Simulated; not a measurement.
# Gd4C4B3, r2SCAN +U: a self-consistent calculation at fixed positions

Program: an electronic-structure code (development build), plane waves with its own PAW datasets. The cell is strained, with displaced atoms. It was generated, and needn't be a real material.

## Input

Lengths are in Å, energies in eV and positions fractional. Keys for the starting density, mixing and convergence are left out.

```yaml
crystal:
  lattice:
    - [3.693595, -0.009873, 0.017511]
    - [-0.025603, 3.67316, 0.000377]
    - [-1.360219, -0.690853, 11.929912]
  atoms:
    - { symbol: Gd, position: [0.191606, 0.952832, 0.351021] }
    - { symbol: Gd, position: [0.791006, 0.091407, 0.646904] }
    - { symbol: Gd, position: [0.659747, 0.410304, 0.136921] }
    - { symbol: Gd, position: [0.403591, 0.593918, 0.871092] }
    - { symbol: C, position: [0.103996, 0.934335, 0.124242] }
    - { symbol: C, position: [0.856302, 0.078361, 0.881545] }
    - { symbol: C, position: [0.66391, 0.487049, 0.336445] }
    - { symbol: C, position: [0.300548, 0.533124, 0.662411] }
    - { symbol: B, position: [0.054499, 0.034448, 0.012826] }
    - { symbol: B, position: [0.72937, 0.458695, 0.450601] }
    - { symbol: B, position: [0.273981, 0.549147, 0.549814] }
kpoints:
  mp_grid: { grid: [5, 5, 2], shift: [0.5, 0.5, 0.5] }
magnetization:
  spin_polarized: false
scf:
  occupations: { method: gaussian, width: 0.0331 }
hamiltonian:
  pseudopotentials: { kind: paw }
  xc: r2scan
  hubbard:
    projectors: all-electron-ortho-atomic
    sites: [{ species: Gd, l: f, u_eff: 6.31 }]
basis:
  ecutwfc: 500
```

## Result

- Free energy: -38826.5659 eV per cell, -3529.6878 eV per atom (its zero depends on the PAW datasets)
- Energy extrapolated to zero smearing: -38826.5647 eV per cell
- Valence electrons: 97
- k-points at the start of the run: 25
- Spin: not polarised

Electrons near each atom are the smooth valence density's integral over a sphere (radii in Å: Gd 1.40, C 1.06, B 1.15). The spheres may overlap, only waves up to 11 Å⁻¹ are summed, and the values aren't ionic charges.

| Atom | Electrons |
|---|---|
| Gd 1 | 16.00 |
| Gd 2 | 16.00 |
| Gd 3 | 16.09 |
| Gd 4 | 16.02 |
| C 5 | 4.01 |
| C 6 | 3.68 |
| C 7 | 4.11 |
| C 8 | 4.13 |
| B 9 | 3.49 |
| B 10 | 3.31 |
| B 11 | 3.38 |

Eigenvalues of the Hubbard occupation matrices (for one spin):

- Gd 1 4f: 0.00 0.00 0.00 0.92 0.96 0.98 0.99
- Gd 2 4f: 0.00 0.00 0.00 0.94 0.95 0.98 0.99
- Gd 3 4f: 0.00 0.00 0.00 0.94 0.95 0.98 0.98
- Gd 4 4f: 0.00 0.00 0.00 0.89 0.97 0.98 0.99

Long-wave Fourier components of the smooth valence density, as its integral over the cell times exp(-iG·r), in electrons:

| h k l | d, Å | Re | Im |
|---|---|---|---|
| 0 0 1 | 11.936 | 1.50 | -1.06 |
| 0 0 2 | 5.968 | -8.39 | -0.41 |
| 0 0 3 | 3.979 | 5.14 | 1.86 |
| 1 0 0 | 3.671 | -6.30 | 3.44 |
| 0 1 0 | 3.667 | -0.88 | -2.96 |
| 1 0 -1 | 3.622 | -6.30 | 4.93 |
| 0 1 -1 | 3.564 | -14.0 | 2.47 |
| 0 1 1 | 3.450 | -15.7 | 0.51 |
| 1 0 1 | 3.406 | -12.0 | -1.75 |
| 1 0 -2 | 3.291 | -25.3 | 2.20 |
| 0 1 -2 | 3.208 | 15.7 | -0.11 |
| 0 1 2 | 3.047 | -19.1 | 1.55 |
| 1 0 2 | 2.985 | 26.6 | -4.23 |
| 0 0 4 | 2.984 | -44.2 | 1.44 |

This state isn't known to be the ground state.
